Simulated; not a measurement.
# BaF6Cr, PBE +U: a self-consistent calculation at fixed positions

Program: an electronic-structure code (development build), plane waves with its own PAW datasets. The cell is strained, with displaced atoms. It was generated, and needn't be a real material.

## Input

Lengths are in Å, energies in eV and positions fractional. Keys for the starting density, mixing and convergence are left out.

```yaml
crystal:
  lattice:
    - [3.566631, 2.071499, 2.51464]
    - [-3.639687, 2.259821, 2.4597]
    - [0.126564, -4.315452, 2.47306]
  atoms:
    - { symbol: Ba, position: [0.535469, 0.507975, 0.530203] }
    - { symbol: F, position: [0.244025, 0.875916, 0.265595] }
    - { symbol: F, position: [0.246003, 0.260246, 0.898063] }
    - { symbol: F, position: [0.905672, 0.255956, 0.251039] }
    - { symbol: F, position: [0.731771, 0.044422, 0.760089] }
    - { symbol: F, position: [0.078824, 0.723578, 0.739102] }
    - { symbol: F, position: [0.734574, 0.717671, 0.08589] }
    - { symbol: Cr, position: [0.986683, 0.999051, 0.990519] }
kpoints:
  mp_grid: { grid: [4, 4, 4], shift: [0.5, 0.0, 0.5] }
magnetization:
  spin_polarized: true
scf:
  occupations: { method: fermi_dirac }
hamiltonian:
  pseudopotentials: { kind: paw }
  xc: pbe
  hubbard:
    projectors: all-electron-ortho-atomic
    sites: [{ species: Cr, l: d, u_eff: 6.42 }]
basis:
  ecutwfc: 420
```

## Result

- Free energy: -14179.7626 eV per cell, -1772.4703 eV per atom (its zero depends on the PAW datasets)
- Energy extrapolated to zero smearing: -14179.7625 eV per cell
- Valence electrons: 66
- k-points at the start of the run: 32
- Spin: collinear
- Total spin moment of the cell: about 2.0 μB

Electrons near each atom are the smooth valence density's integral over a sphere (radii in Å: Ba 1.40, F 0.96, Cr 1.40). The spheres may overlap, only waves up to 11 Å⁻¹ are summed, and the values aren't ionic charges. The spin moments are the program's own, from other spheres that don't overlap.

| Atom | Electrons | Spin moment, μB |
|---|---|---|
| Ba 1 | 7.30 | 0.00 |
| F 2 | 6.69 | -0.03 |
| F 3 | 6.72 | 0.01 |
| F 4 | 6.76 | -0.02 |
| F 5 | 6.82 | -0.01 |
| F 6 | 6.75 | -0.02 |
| F 7 | 6.72 | -0.01 |
| Cr 8 | 15.52 | 1.55 |

Eigenvalues of the Hubbard occupation matrices (spin up; spin down):

- Cr 8 3d: 0.27 0.34 0.37 0.97 0.98; 0.12 0.12 0.17 0.27 0.30

Long-wave Fourier components of the smooth valence density, as its integral over the cell times exp(-iG·r), in electrons:

| h k l | d, Å | Re | Im |
|---|---|---|---|
| 0 0 1 | 4.874 | 15.3 | 2.31 |
| 0 1 0 | 4.842 | 12.9 | 3.04 |
| 1 0 0 | 4.782 | 15.3 | 2.67 |
| 0 1 -1 | 3.789 | 13.0 | -1.59 |
| 1 0 -1 | 3.621 | 12.8 | 1.75 |
| 1 -1 0 | 3.599 | 12.9 | 1.04 |
| 1 0 1 | 3.238 | 13.1 | 0.97 |
| 1 1 0 | 3.235 | 11.9 | 0.55 |
| 0 1 1 | 3.165 | 12.3 | 0.15 |
| 1 1 -1 | 2.974 | 16.0 | 4.51 |
| 1 -1 1 | 2.965 | 14.3 | 5.33 |
| 1 -1 -1 | 2.831 | 15.8 | -0.93 |
| 1 1 1 | 2.482 | -20.3 | -2.79 |
| 0 0 2 | 2.437 | -5.60 | 1.46 |

This state isn't known to be the ground state.
